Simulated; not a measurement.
# Bi2O2Cl2, PBE: a self-consistent calculation at fixed positions

Program: an electronic-structure code (development build), plane waves with its own PAW datasets. The cell is disordered. It was generated, and needn't be a real material.

## Input

Lengths are in Å, energies in eV and positions fractional. Keys for the starting density, mixing and convergence are left out.

```yaml
crystal:
  lattice:
    - [4.767454, 0.598573, -0.639285]
    - [1.15483, 5.089404, -1.168203]
    - [-0.788275, -0.054459, 5.37942]
  atoms:
    - { symbol: Bi, position: [0.475278, 0.1295, 0.873758] }
    - { symbol: Bi, position: [0.527012, 0.570466, 0.4251] }
    - { symbol: O, position: [0.954362, 0.588321, 0.210694] }
    - { symbol: O, position: [0.874293, 0.366173, 0.847466] }
    - { symbol: Cl, position: [0.207362, 0.132184, 0.305775] }
    - { symbol: Cl, position: [0.946356, 0.95013, 0.559775] }
kpoints:
  mp_grid: { grid: [4, 4, 4], shift: [0.0, 0.0, 0.0] }
magnetization:
  spin_polarized: false
scf:
  occupations: { method: gaussian, width: 0.037 }
  lower_state_search: "off"
hamiltonian:
  pseudopotentials: { kind: paw }
  xc: pbe
basis:
  ecutwfc: 420
```

## Result

- Free energy: -28081.1661 eV per cell, -4680.1944 eV per atom (its zero depends on the PAW datasets)
- Energy extrapolated to zero smearing: -28081.1661 eV per cell
- Valence electrons: 56
- k-points at the start of the run: 36
- Spin: not polarised

Electrons near each atom are the smooth valence density's integral over a sphere (radii in Å: Bi 1.40, O 0.95, Cl 1.28). The spheres may overlap, only waves up to 11 Å⁻¹ are summed, and the values aren't ionic charges.

| Atom | Electrons |
|---|---|
| Bi 1 | 12.51 |
| Bi 2 | 12.51 |
| O 3 | 5.34 |
| O 4 | 5.35 |
| Cl 5 | 6.17 |
| Cl 6 | 6.19 |

Long-wave Fourier components of the smooth valence density, as its integral over the cell times exp(-iG·r), in electrons:

| h k l | d, Å | Re | Im |
|---|---|---|---|
| 0 0 1 | 5.146 | -4.71 | -1.02 |
| 0 1 0 | 4.913 | -1.88 | -6.78 |
| 1 0 0 | 4.431 | -6.14 | 2.19 |
| 1 1 0 | 3.957 | -3.11 | -4.51 |
| 0 1 -1 | 3.916 | -4.44 | -19.4 |
| 1 1 -1 | 3.781 | -9.95 | 5.80 |
| 1 0 -1 | 3.754 | 5.02 | 3.76 |
| 0 1 1 | 3.276 | 11.7 | -1.25 |
| 1 0 1 | 3.066 | -2.73 | -3.07 |
| 1 -1 0 | 2.877 | 2.06 | -8.63 |
| 1 1 1 | 2.739 | -14.9 | 3.62 |
| 0 0 2 | 2.573 | -1.26 | 13.5 |
| 1 1 -2 | 2.569 | 3.39 | 2.37 |
| 1 2 -1 | 2.567 | 8.84 | -0.83 |

This state isn't known to be the ground state.
